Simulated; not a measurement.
# Rb3Br6Sc, PBE: a self-consistent calculation at fixed positions

Program: an electronic-structure code (development build), plane waves with its own PAW datasets. The cell is a known structure type with other elements put in, then strained and with its atoms displaced. It was generated, and needn't be a real material.

## Input

Lengths are in Å, energies in eV and positions fractional. Keys for the starting density, mixing and convergence are left out.

```yaml
crystal:
  lattice:
    - [0.011047, 5.441987, 5.445998]
    - [5.459566, -0.000213, 5.457258]
    - [5.457641, 5.451321, 0.001713]
  atoms:
    - { symbol: Rb, position: [0.259641, 0.252095, 0.243919] }
    - { symbol: Rb, position: [0.746364, 0.745515, 0.766692] }
    - { symbol: Rb, position: [0.4938, 0.500321, 0.493514] }
    - { symbol: Br, position: [0.236524, 0.764482, 0.779238] }
    - { symbol: Br, position: [0.778885, 0.232769, 0.772859] }
    - { symbol: Br, position: [0.781041, 0.227876, 0.225235] }
    - { symbol: Br, position: [0.226418, 0.77612, 0.239258] }
    - { symbol: Br, position: [0.79345, 0.765491, 0.218231] }
    - { symbol: Br, position: [0.213111, 0.22207, 0.776089] }
    - { symbol: Sc, position: [0.014165, 0.987929, 0.005567] }
kpoints:
  mp_grid: { grid: [3, 3, 3], shift: [0.5, 0.0, 0.0] }
magnetization:
  spin_polarized: false
scf:
  occupations: { method: cold, width: 0.0337 }
  lower_state_search: "off"
hamiltonian:
  pseudopotentials: { kind: paw }
  xc: pbe
basis:
  ecutwfc: 420
```

## Result

- Free energy: -28652.4732 eV per cell, -2865.2473 eV per atom (its zero depends on the PAW datasets)
- Energy extrapolated to zero smearing: -28652.4732 eV per cell
- Valence electrons: 80
- k-points at the start of the run: 14
- Spin: not polarised

Electrons near each atom are the smooth valence density's integral over a sphere (radii in Å: Rb 1.40, Br 1.40, Sc 1.40). The spheres may overlap, only waves up to 11 Å⁻¹ are summed, and the values aren't ionic charges.

| Atom | Electrons |
|---|---|
| Rb 1 | 7.42 |
| Rb 2 | 7.42 |
| Rb 3 | 7.59 |
| Br 4 | 6.21 |
| Br 5 | 6.18 |
| Br 6 | 6.20 |
| Br 7 | 6.23 |
| Br 8 | 6.21 |
| Br 9 | 6.24 |
| Sc 10 | 10.08 |

Long-wave Fourier components of the smooth valence density, as its integral over the cell times exp(-iG·r), in electrons:

| h k l | d, Å | Re | Im |
|---|---|---|---|
| 0 1 0 | 6.298 | 6.23 | 0.72 |
| 1 1 1 | 6.298 | 7.56 | -1.08 |
| 0 0 1 | 6.295 | 8.38 | -0.67 |
| 1 0 0 | 6.281 | 7.85 | -1.22 |
| 0 1 1 | 5.453 | 13.5 | 0.78 |
| 1 1 0 | 5.451 | 14.0 | -0.73 |
| 1 0 1 | 5.447 | 13.4 | -0.08 |
| 1 2 1 | 3.860 | 16.1 | -1.12 |
| 1 1 2 | 3.857 | 15.9 | 1.08 |
| 0 1 -1 | 3.856 | 15.9 | 1.11 |
| 1 0 -1 | 3.850 | 16.4 | 0.54 |
| 1 -1 0 | 3.850 | 15.8 | -1.25 |
| 2 1 1 | 3.849 | 16.4 | -1.24 |
| 1 2 2 | 3.291 | 1.63 | -0.54 |

This state isn't known to be the ground state.
